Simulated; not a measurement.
# Pb2O2Br, PBE: a self-consistent calculation at fixed positions

Program: an electronic-structure code (development build), plane waves with its own PAW datasets. The cell is a known structure type with other elements put in, then strained and with its atoms displaced. It was generated, and needn't be a real material.

## Input

Lengths are in Å, energies in eV and positions fractional. Keys for the starting density, mixing and convergence are left out.

```yaml
crystal:
  lattice:
    - [-0.084873, 4.014294, -0.051855]
    - [4.002231, -0.084873, -0.043606]
    - [2.031171, 2.050914, -6.631037]
  atoms:
    - { symbol: Pb, position: [0.102816, 0.145225, 0.688949] }
    - { symbol: Pb, position: [0.848693, 0.902362, 0.305284] }
    - { symbol: O, position: [0.677888, 0.219232, 0.486384] }
    - { symbol: O, position: [0.292351, 0.788766, 0.496174] }
    - { symbol: Br, position: [0.496546, 0.481727, 0.004388] }
kpoints:
  mp_grid: { grid: [5, 5, 3], shift: [0.0, 0.0, 0.5] }
magnetization:
  spin_polarized: false
scf:
  occupations: { method: fermi_dirac }
  lower_state_search: "off"
hamiltonian:
  pseudopotentials: { kind: paw }
  xc: pbe
basis:
  ecutwfc: 420
```

## Result

- Free energy: -27729.7322 eV per cell, -5545.9464 eV per atom (its zero depends on the PAW datasets)
- Energy extrapolated to zero smearing: -27729.6768 eV per cell
- Valence electrons: 47
- k-points at the start of the run: 38
- Spin: not polarised

Electrons near each atom are the smooth valence density's integral over a sphere (radii in Å: Pb 1.40, O 0.95, Br 1.40). The spheres may overlap, only waves up to 11 Å⁻¹ are summed, and the values aren't ionic charges.

| Atom | Electrons |
|---|---|
| Pb 1 | 11.88 |
| Pb 2 | 12.01 |
| O 3 | 5.61 |
| O 4 | 5.57 |
| Br 5 | 6.02 |

Long-wave Fourier components of the smooth valence density, as its integral over the cell times exp(-iG·r), in electrons:

| h k l | d, Å | Re | Im |
|---|---|---|---|
| 0 0 1 | 6.580 | -14.0 | -0.95 |
| 1 0 1 | 3.865 | 7.32 | 1.91 |
| 0 1 1 | 3.850 | 0.56 | -1.36 |
| 1 0 0 | 3.808 | 5.03 | 1.51 |
| 0 1 0 | 3.802 | 11.2 | -2.46 |
| 0 0 2 | 3.290 | 0.57 | 0.41 |
| 1 0 2 | 3.000 | -21.1 | -3.43 |
| 0 1 2 | 2.989 | -15.1 | 1.66 |
| 0 1 -1 | 2.922 | -17.3 | 1.92 |
| 1 0 -1 | 2.921 | -13.0 | -1.78 |
| 1 -1 0 | 2.894 | 7.75 | 2.97 |
| 1 1 1 | 2.773 | 8.25 | -0.32 |
| 1 -1 1 | 2.652 | 6.03 | -0.21 |
| 1 -1 -1 | 2.647 | 5.61 | -1.00 |

This state isn't known to be the ground state.
